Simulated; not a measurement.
# O2Cs2Hg, r2SCAN: a self-consistent calculation at fixed positions

Program: an electronic-structure code (development build), plane waves with its own PAW datasets. The cell is disordered. It was generated, and needn't be a real material.

## Input

Lengths are in Å, energies in eV and positions fractional. Keys for the starting density, mixing and convergence are left out.

```yaml
crystal:
  lattice:
    - [5.291949, -0.837374, 0.43922]
    - [-0.470828, 4.893502, -1.084872]
    - [0.390517, -0.677705, 5.506186]
  atoms:
    - { symbol: O, position: [0.243708, 0.31583, 0.468014] }
    - { symbol: O, position: [0.717501, 0.468598, 0.962264] }
    - { symbol: Cs, position: [0.656183, 0.049377, 0.293477] }
    - { symbol: Cs, position: [0.030675, 0.794639, 0.658712] }
    - { symbol: Hg, position: [0.314493, 0.340175, 0.080903] }
kpoints:
  mp_grid: { grid: [4, 4, 4], shift: [0.5, 0.5, 0.0] }
magnetization:
  spin_polarized: false
scf:
  occupations: { method: fermi_dirac }
  lower_state_search: "off"
hamiltonian:
  pseudopotentials: { kind: paw }
  xc: r2scan
basis:
  ecutwfc: 500
```

## Result

- Free energy: -26334.6632 eV per cell, -5266.9326 eV per atom (its zero depends on the PAW datasets)
- Energy extrapolated to zero smearing: -26334.6584 eV per cell
- Valence electrons: 50
- k-points at the start of the run: 32
- Spin: not polarised

Electrons near each atom are the smooth valence density's integral over a sphere (radii in Å: O 0.95, Cs 1.40, Hg 1.40). The spheres may overlap, only waves up to 11 Å⁻¹ are summed, and the values aren't ionic charges.

| Atom | Electrons |
|---|---|
| O 1 | 5.51 |
| O 2 | 5.49 |
| Cs 3 | 6.73 |
| Cs 4 | 6.72 |
| Hg 5 | 18.61 |

Long-wave Fourier components of the smooth valence density, as the integral over the cell of the density times exp(-iG·r), in electrons:

| h k l | d, Å | Re | Im |
|---|---|---|---|
| 0 0 1 | 5.213 | 9.70 | -8.68 |
| 1 0 0 | 5.169 | -4.93 | -11.6 |
| 0 1 0 | 4.622 | -9.62 | -16.3 |
| 0 1 -1 | 4.154 | 0.18 | -9.45 |
| 1 -1 0 | 3.897 | 16.3 | -2.23 |
| 1 0 1 | 3.845 | -12.5 | 6.36 |
| 1 -1 1 | 3.769 | 17.8 | -7.87 |
| 1 0 -1 | 3.518 | -2.89 | -9.78 |
| 1 1 0 | 3.121 | -9.16 | 13.9 |
| 0 1 1 | 3.025 | -18.7 | -6.89 |
| 1 1 -1 | 2.882 | -7.43 | -5.25 |
| 1 -1 -1 | 2.723 | 0.95 | 0.93 |
| 0 1 -2 | 2.647 | -6.39 | -12.7 |
| 0 0 2 | 2.606 | 10.4 | -6.73 |

This state isn't known to be the ground state.
